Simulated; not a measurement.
# InAg2Tm, r2SCAN: a self-consistent calculation at fixed positions

Program: an electronic-structure code (development build), plane waves with its own PAW datasets. The cell matches entry 1509654 of the Crystallography Open Database, at 0.994 times its volume per atom.

## Input

Lengths are in Å, energies in eV and positions fractional. Keys for the starting density, mixing and convergence are left out.

```yaml
crystal:
  lattice:
    - [0.0, 3.426723, 3.426723]
    - [3.426723, 0.0, 3.426723]
    - [3.426723, 3.426723, 0.0]
  atoms:
    - { symbol: In, position: [0.0, 0.0, 0.0] }
    - { symbol: Ag, position: [0.25, 0.25, 0.25] }
    - { symbol: Ag, position: [0.75, 0.75, 0.75] }
    - { symbol: Tm, position: [0.5, 0.5, 0.5] }
kpoints:
  mp_grid: { grid: [5, 5, 5], shift: [0.0, 0.0, 0.0] }
magnetization:
  spin_polarized: false
scf:
  occupations: { method: fermi_dirac }
  lower_state_search: standard
hamiltonian:
  pseudopotentials: { kind: paw }
  xc: r2scan
basis:
  ecutwfc: 500
```

## Result

- Free energy: -33743.0572 eV per cell, -8435.7643 eV per atom (its zero depends on the PAW datasets)
- Energy extrapolated to zero smearing: -33742.8754 eV per cell
- Valence electrons: 74
- k-points at the start of the run: 63 (the crystal's symmetry wasn't imposed)
- Spin: not polarised

Electrons near each atom are the smooth valence density's integral over a sphere (radii in Å: In 1.40, Ag 1.40, Tm 1.40). The spheres may overlap, only waves up to 11 Å⁻¹ are summed, and the values aren't ionic charges.

| Atom | Electrons |
|---|---|
| In 1 | 11.51 |
| Ag 2 | 18.13 |
| Ag 3 | 18.13 |
| Tm 4 | 20.92 |

Long-wave Fourier components of the smooth valence density, as the integral over the cell of the density times exp(-iG·r), in electrons:

| h k l | d, Å | Re | Im |
|---|---|---|---|
| 0 0 1 | 3.957 | -8.73 | 0.00 |
| 0 1 0 | 3.957 | -8.73 | 0.00 |
| 1 0 0 | 3.957 | -8.73 | 0.00 |
| 1 1 1 | 3.957 | -8.73 | 0.00 |
| 0 1 1 | 3.427 | -2.25 | 0.00 |
| 1 0 1 | 3.427 | -2.25 | 0.00 |
| 1 1 0 | 3.427 | -2.25 | 0.00 |
| 0 1 -1 | 2.423 | 40.7 | 0.00 |
| 1 0 -1 | 2.423 | 40.7 | 0.00 |
| 1 1 2 | 2.423 | 40.7 | 0.00 |
| 1 -1 0 | 2.423 | 40.7 | 0.00 |
| 1 2 1 | 2.423 | 40.7 | 0.00 |
| 2 1 1 | 2.423 | 40.7 | 0.00 |
| 0 1 2 | 2.066 | -7.10 | 0.00 |

This state isn't known to be the ground state. Spin polarisation was switched off, and a magnetic state may lie much lower.
